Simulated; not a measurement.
# Cl4Se4Nb2, B3LYP: a self-consistent calculation at fixed positions

Program: an electronic-structure code (development build), plane waves with its own PAW datasets. The cell is strained, with displaced atoms. It was generated, and needn't be a real material.

## Input

Lengths are in Å, energies in eV and positions fractional. Keys for the starting density, mixing and convergence are left out.

```yaml
crystal:
  lattice:
    - [6.343544, -0.019503, 0.004258]
    - [-3.185017, 5.748823, -0.022541]
    - [-2.641899, 1.779064, 6.558888]
  atoms:
    - { symbol: Cl, position: [0.576451, 0.366157, 0.195096] }
    - { symbol: Cl, position: [0.40456, 0.646526, 0.764393] }
    - { symbol: Se, position: [0.912479, 0.078786, 0.65635] }
    - { symbol: Se, position: [0.084099, 0.904134, 0.34966] }
    - { symbol: Cl, position: [0.167059, 0.524612, 0.204442] }
    - { symbol: Cl, position: [0.799029, 0.489235, 0.764174] }
    - { symbol: Se, position: [0.257119, 0.988348, 0.854903] }
    - { symbol: Se, position: [0.719043, 0.954902, 0.140315] }
    - { symbol: Nb, position: [0.155265, 0.262684, 0.991872] }
    - { symbol: Nb, position: [0.844547, 0.73773, 0.00948] }
kpoints:
  mp_grid: { grid: [2, 2, 2], shift: [0, 0, 0] }
magnetization:
  spin_polarized: false
scf:
  occupations: { method: fermi_dirac }
hamiltonian:
  pseudopotentials: { kind: paw }
  xc: b3lyp
basis:
  ecutwfc: 420
```

## Result

The hybrid ran on the mesh above. Its free energy and density were then corrected to a 4×3×3 mesh, by adding the change that a BLYP run showed between the two meshes.

- Free energy: -35391.9267 eV per cell, -3539.1927 eV per atom (its zero depends on the PAW datasets)
- Valence electrons: 118
- k-points at the start of the run: 8
- Spin: not polarised

Electrons near each atom are the smooth valence density's integral over a sphere (radii in Å: Cl 1.28, Se 1.40, Nb 1.40). The spheres may overlap, only waves up to 11 Å⁻¹ are summed, and the values aren't ionic charges.

| Atom | Electrons |
|---|---|
| Cl 1 | 6.37 |
| Cl 2 | 6.28 |
| Se 3 | 15.00 |
| Se 4 | 14.98 |
| Cl 5 | 6.25 |
| Cl 6 | 6.21 |
| Se 7 | 15.03 |
| Se 8 | 15.09 |
| Nb 9 | 11.09 |
| Nb 10 | 11.25 |

Long-wave Fourier components of the smooth valence density, as its integral over the cell times exp(-iG·r), in electrons:

| h k l | d, Å | Re | Im |
|---|---|---|---|
| 0 0 1 | 6.567 | 28.3 | 1.10 |
| 0 1 0 | 5.546 | 30.9 | 7.01 |
| 1 0 0 | 5.408 | 27.0 | -0.05 |
| 1 -1 -1 | 5.225 | 7.95 | 1.48 |
| 1 -1 0 | 5.015 | 24.1 | -1.17 |
| 0 1 1 | 4.904 | 6.49 | 2.67 |
| 1 0 -1 | 4.704 | -11.5 | -0.76 |
| 1 0 1 | 3.791 | 0.37 | 0.70 |
| 0 1 -1 | 3.784 | -8.42 | 0.01 |
| 1 -1 -2 | 3.538 | -29.6 | 2.89 |
| 1 -1 1 | 3.347 | 4.82 | -0.42 |
| 0 0 2 | 3.284 | -12.7 | -3.21 |
| 1 -2 -1 | 3.277 | -2.74 | 3.77 |
| 1 1 0 | 3.268 | 10.5 | 0.27 |

This state isn't known to be the ground state.
